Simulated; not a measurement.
# CuAu, a composed functional: a self-consistent calculation at fixed positions

Program: an electronic-structure code (development build), plane waves with its own PAW datasets. The cell is a known structure type with other elements put in, then strained and with its atoms displaced. It was generated, and needn't be a real material.

## Input

Lengths are in Å, energies in eV and positions fractional. Keys for the starting density, mixing and convergence are left out.

```yaml
crystal:
  lattice:
    - [3.187464, 0.092639, 0.009952]
    - [0.092639, 3.184782, -0.125294]
    - [0.009952, -0.125294, 3.20352]
  atoms:
    - { symbol: Cu, position: [0.976645, 0.915932, 0.010993] }
    - { symbol: Au, position: [0.485494, 0.51244, 0.488179] }
kpoints:
  mp_grid: { grid: [6, 6, 6], shift: [0.0, 0.0, 0.0] }
magnetization:
  spin_polarized: false
scf:
  occupations: { method: tetrahedron }
  lower_state_search: "off"
hamiltonian:
  pseudopotentials: { kind: paw }
  xc:
    exchange: { pbe: { weight: 1.0, kappa: 0.873, mu: 0.1198 } }
    correlation: { pbe: { weight: 1.0, beta: 0.0889 } }
basis:
  ecutwfc: 420
```

## Result

- Free energy: -19550.3177 eV per cell, -9775.1588 eV per atom (its zero depends on the PAW datasets)
- Valence electrons: 38
- k-points at the start of the run: 112
- Spin: not polarised

Electrons near each atom are the smooth valence density's integral over a sphere (radii in Å: Cu 1.40, Au 1.40). The spheres may overlap, only waves up to 11 Å⁻¹ are summed, and the values aren't ionic charges.

| Atom | Electrons |
|---|---|
| Cu 1 | 18.48 |
| Au 2 | 17.83 |

Long-wave Fourier components of the smooth valence density, as its integral over the cell times exp(-iG·r), in electrons:

| h k l | d, Å | Re | Im |
|---|---|---|---|
| 0 0 1 | 3.196 | 2.61 | -1.95 |
| 1 0 0 | 3.183 | 2.52 | 1.06 |
| 0 1 0 | 3.173 | 0.64 | 8.50 |
| 0 1 -1 | 2.346 | 19.3 | 5.79 |
| 1 1 0 | 2.316 | 18.6 | 7.99 |
| 1 0 1 | 2.266 | 20.8 | 2.36 |
| 1 0 -1 | 2.245 | 20.4 | 2.78 |
| 1 -1 0 | 2.184 | 19.2 | -3.16 |
| 0 1 1 | 2.168 | 18.8 | 5.32 |
| 1 1 -1 | 1.922 | 1.54 | 7.87 |
| 1 -1 1 | 1.857 | 3.65 | -6.15 |
| 1 1 1 | 1.832 | 2.71 | 5.51 |
| 1 -1 -1 | 1.754 | 4.19 | -3.65 |
| 0 0 2 | 1.598 | 13.6 | -0.61 |

This state isn't known to be the ground state.
